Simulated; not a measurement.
# Cu2Sc2O4, r2SCAN +U: a self-consistent calculation at fixed positions

Program: an electronic-structure code (development build), plane waves with its own PAW datasets. The cell matches entry 4000167 of the Crystallography Open Database, at 0.994 times its volume per atom.

## Input

Lengths are in Å, energies in eV and positions fractional. Keys for the starting density, mixing and convergence are left out.

```yaml
crystal:
  lattice:
    - [3.23562185, 0.0, 0.0]
    - [-1.61781092, 2.80213315, 0.0]
    - [0.0, 0.0, 11.40780745]
  atoms:
    - { symbol: Cu, position: [0.3333, 0.6667, 0.25] }
    - { symbol: Cu, position: [0.6666, 0.3333, 0.75] }
    - { symbol: Sc, position: [0.0, 0.0, 0.0] }
    - { symbol: Sc, position: [0.0, 0.0, 0.5] }
    - { symbol: O, position: [0.3333, 0.6667, 0.08994] }
    - { symbol: O, position: [0.6666, 0.3333, 0.58994] }
    - { symbol: O, position: [0.3333, 0.6667, 0.41006] }
    - { symbol: O, position: [0.6667, 0.3334, 0.91006] }
kpoints:
  mp_grid: { grid: [6, 6, 2], shift: [0.0, 0.0, 0.5] }
magnetization:
  spin_polarized: true
scf:
  occupations: { method: fermi_dirac, width: 0.0958 }
hamiltonian:
  pseudopotentials: { kind: paw }
  xc: r2scan
  hubbard:
    projectors: all-electron-ortho-atomic
    sites: [{ species: Cu, l: d, u_eff: 3.68 }]
basis:
  ecutwfc: 500
```

## Result

- Free energy: -19827.3338 eV per cell, -2478.4167 eV per atom (its zero depends on the PAW datasets)
- Energy extrapolated to zero smearing: -19827.3338 eV per cell
- Valence electrons: 84
- k-points at the start of the run: 36
- Spin: collinear, with every site's spin moment under 0.01 μB

Electrons near each atom are the smooth valence density's integral over a sphere (radii in Å: Cu 1.40, Sc 1.40, O 0.95). The spheres may overlap, only waves up to 11 Å⁻¹ are summed, and the values aren't ionic charges.

| Atom | Electrons |
|---|---|
| Cu 1 | 19.05 |
| Cu 2 | 19.05 |
| Sc 3 | 9.85 |
| Sc 4 | 9.85 |
| O 5 | 5.80 |
| O 6 | 5.80 |
| O 7 | 5.80 |
| O 8 | 5.80 |

Long-wave Fourier components of the smooth valence density, as its integral over the cell times exp(-iG·r), in electrons:

| h k l | d, Å | Re | Im |
|---|---|---|---|
| 0 0 2 | 5.704 | -7.28 | 0.00 |
| 0 0 4 | 2.852 | 29.5 | 0.00 |
| 0 1 0 | 2.802 | -11.0 | 0.00 |
| 1 0 0 | 2.802 | -11.0 | -0.01 |
| 1 -1 0 | 2.802 | -11.0 | -0.01 |
| 0 1 1 | 2.721 | 31.9 | 0.00 |
| 0 1 -1 | 2.721 | -31.9 | 0.00 |
| 1 0 1 | 2.721 | -31.9 | -0.01 |
| 1 0 -1 | 2.721 | 31.9 | 0.01 |
| 1 -1 1 | 2.721 | 31.9 | 0.01 |
| 1 -1 -1 | 2.721 | -31.9 | -0.01 |
| 0 1 2 | 2.515 | 20.6 | 0.00 |
| 0 1 -2 | 2.515 | 20.6 | 0.00 |
| 1 0 2 | 2.515 | 20.6 | 0.01 |

This state isn't known to be the ground state.
